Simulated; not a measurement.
# PbNbPtCu2Ag2S2, r2SCAN +U: a self-consistent calculation at fixed positions

Program: an electronic-structure code (development build), plane waves with its own PAW datasets. The cell is a stack of two films. It was generated, and needn't be a real material.

## Input

Lengths are in Å, energies in eV and positions fractional. Keys for the starting density, mixing and convergence are left out.

```yaml
crystal:
  lattice:
    - [4.15342, 0.000201, -0.009989]
    - [-0.000324, -6.736694, -0.011471]
    - [-0.015245, 0.010885, 6.361723]
  atoms:
    - { symbol: Pb, position: [0.335697, 0.393903, 0.16001] }
    - { symbol: Nb, position: [0.322676, 0.878372, 0.158948], spin: 1.0 }
    - { symbol: Pt, position: [0.871009, 0.125875, 0.155301] }
    - { symbol: Cu, position: [0.535838, 0.410462, 0.766247], spin: 1.0 }
    - { symbol: Cu, position: [0.011371, 0.068107, 0.606803], spin: 1.0 }
    - { symbol: Ag, position: [0.554264, 0.776771, 0.83731] }
    - { symbol: Ag, position: [0.026278, 0.683946, 0.528286] }
    - { symbol: S, position: [0.557327, 0.070565, 0.584947] }
    - { symbol: S, position: [0.001219, 0.386207, 0.721282] }
kpoints:
  mp_grid: { grid: [4, 3, 3], shift: [0.5, 0.5, 0.0] }
magnetization:
  spin_polarized: true
scf:
  occupations: { method: fermi_dirac }
hamiltonian:
  pseudopotentials: { kind: paw }
  xc: r2scan
  hubbard: { projectors: atomic, sites: [{ species: Cu, l: d, u_eff: 1.86 }] }
basis:
  ecutwfc: 500
```

## Result

- Free energy: -59298.2880 eV per cell, -6588.6987 eV per atom (its zero depends on the PAW datasets)
- Energy extrapolated to zero smearing: -59298.2017 eV per cell
- Valence electrons: 133
- k-points at the start of the run: 18
- Spin: collinear
- Total spin moment of the cell: about 1.3 μB

Electrons near each atom are the smooth valence density's integral over a sphere (radii in Å: Pb 1.40, Nb 1.40, Pt 1.40, Cu 1.40, Ag 1.40, S 1.32). The spheres may overlap, only waves up to 11 Å⁻¹ are summed, and the values aren't ionic charges. The spin moments are the program's own, from other spheres that don't overlap.

| Atom | Electrons | Spin moment, μB |
|---|---|---|
| Pb 1 | 12.06 | 0.02 |
| Nb 2 | 11.22 | 0.64 |
| Pt 3 | 17.06 | -0.01 |
| Cu 4 | 19.13 | 0.01 |
| Cu 5 | 19.25 | 0.01 |
| Ag 6 | 18.27 | 0.04 |
| Ag 7 | 18.14 | 0.01 |
| S 8 | 5.78 | 0.00 |
| S 9 | 5.81 | 0.01 |

Long-wave Fourier components of the smooth valence density, as its integral over the cell times exp(-iG·r), in electrons:

| h k l | d, Å | Re | Im |
|---|---|---|---|
| 0 1 0 | 6.737 | 7.76 | -0.77 |
| 0 0 1 | 6.362 | -3.92 | 21.3 |
| 0 1 -1 | 4.633 | 3.84 | 6.89 |
| 0 1 1 | 4.617 | -10.7 | -17.1 |
| 1 0 0 | 4.153 | 1.94 | -0.02 |
| 1 -1 0 | 3.536 | 14.8 | 11.3 |
| 1 1 0 | 3.535 | 27.0 | 0.62 |
| 1 0 -1 | 3.486 | -19.9 | 15.2 |
| 1 0 1 | 3.470 | -42.9 | -10.7 |
| 0 2 0 | 3.368 | -0.75 | 0.83 |
| 0 0 2 | 3.181 | -16.7 | -32.2 |
| 1 1 -1 | 3.098 | -8.76 | -15.8 |
| 1 -1 -1 | 3.093 | -4.86 | 2.77 |
| 1 -1 1 | 3.087 | 7.48 | 34.2 |

This state isn't known to be the ground state.
